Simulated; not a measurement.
# F6Rb2KCr, PBE: a self-consistent calculation at fixed positions

Program: an electronic-structure code (development build), plane waves with its own PAW datasets. The cell is a slab in vacuum. It was generated, and needn't be a real material.

## Input

Lengths are in Å, energies in eV and positions fractional. Keys for the starting density, mixing and convergence are left out.

```yaml
crystal:
  lattice:
    - [6.333263, 0.0, 0.0]
    - [3.219197, -5.38722, 0.0]
    - [0.0, 0.0, 17.286672]
  atoms:
    - { symbol: F, position: [0.501241, 0.055282, 0.250085] }
    - { symbol: F, position: [0.055364, 0.482047, 0.245513] }
    - { symbol: F, position: [0.874073, 0.357063, 0.111303] }
    - { symbol: F, position: [0.335918, 0.927971, 0.114248] }
    - { symbol: F, position: [0.345356, 0.364651, 0.119275] }
    - { symbol: F, position: [0.034427, 0.053915, 0.246009] }
    - { symbol: Rb, position: [0.56162, 0.518447, 0.263121] }
    - { symbol: Rb, position: [0.870501, 0.868497, 0.107373] }
    - { symbol: K, position: [0.544276, 0.554726, 0.037743] }
    - { symbol: Cr, position: [0.19434, 0.208504, 0.176964] }
kpoints:
  mp_grid: { grid: [4, 4, 1], shift: [0.5, 0.0, 0.0] }
magnetization:
  spin_polarized: false
scf:
  occupations: { method: fermi_dirac, width: 0.1033 }
  lower_state_search: "off"
hamiltonian:
  pseudopotentials: { kind: paw }
  xc: pbe
basis:
  ecutwfc: 420
```

## Result

- Free energy: -16307.5474 eV per cell, -1630.7547 eV per atom (its zero depends on the PAW datasets)
- Energy extrapolated to zero smearing: -16307.3232 eV per cell
- Valence electrons: 83
- k-points at the start of the run: 8
- Spin: not polarised

Electrons near each atom are the smooth valence density's integral over a sphere (radii in Å: F 0.96, Rb 1.40, K 1.40, Cr 1.40). The spheres may overlap, only waves up to 11 Å⁻¹ are summed, and the values aren't ionic charges.

| Atom | Electrons |
|---|---|
| F 1 | 6.63 |
| F 2 | 6.67 |
| F 3 | 6.70 |
| F 4 | 6.73 |
| F 5 | 6.69 |
| F 6 | 6.64 |
| Rb 7 | 7.43 |
| Rb 8 | 7.43 |
| K 9 | 7.94 |
| Cr 10 | 13.79 |

Long-wave Fourier components of the smooth valence density, as its integral over the cell times exp(-iG·r), in electrons:

| h k l | d, Å | Re | Im |
|---|---|---|---|
| 0 0 1 | 17.287 | 36.6 | -63.5 |
| 0 0 2 | 8.643 | -25.1 | -41.8 |
| 0 0 3 | 5.762 | -19.9 | 1.48 |
| 1 1 0 | 5.483 | -7.00 | -13.9 |
| 1 0 0 | 5.437 | -0.76 | -11.9 |
| 0 1 0 | 5.387 | -2.31 | -15.9 |
| 1 1 1 | 5.226 | -10.4 | 2.83 |
| 1 1 -1 | 5.226 | 9.30 | -16.7 |
| 1 0 1 | 5.186 | -14.1 | -7.28 |
| 1 0 -1 | 5.186 | 9.74 | -1.19 |
| 0 1 1 | 5.143 | -18.8 | -6.21 |
| 0 1 -1 | 5.143 | 12.7 | -2.84 |
| 1 1 2 | 4.630 | 4.79 | 10.4 |
| 1 1 -2 | 4.630 | 18.8 | -4.73 |

This state isn't known to be the ground state.
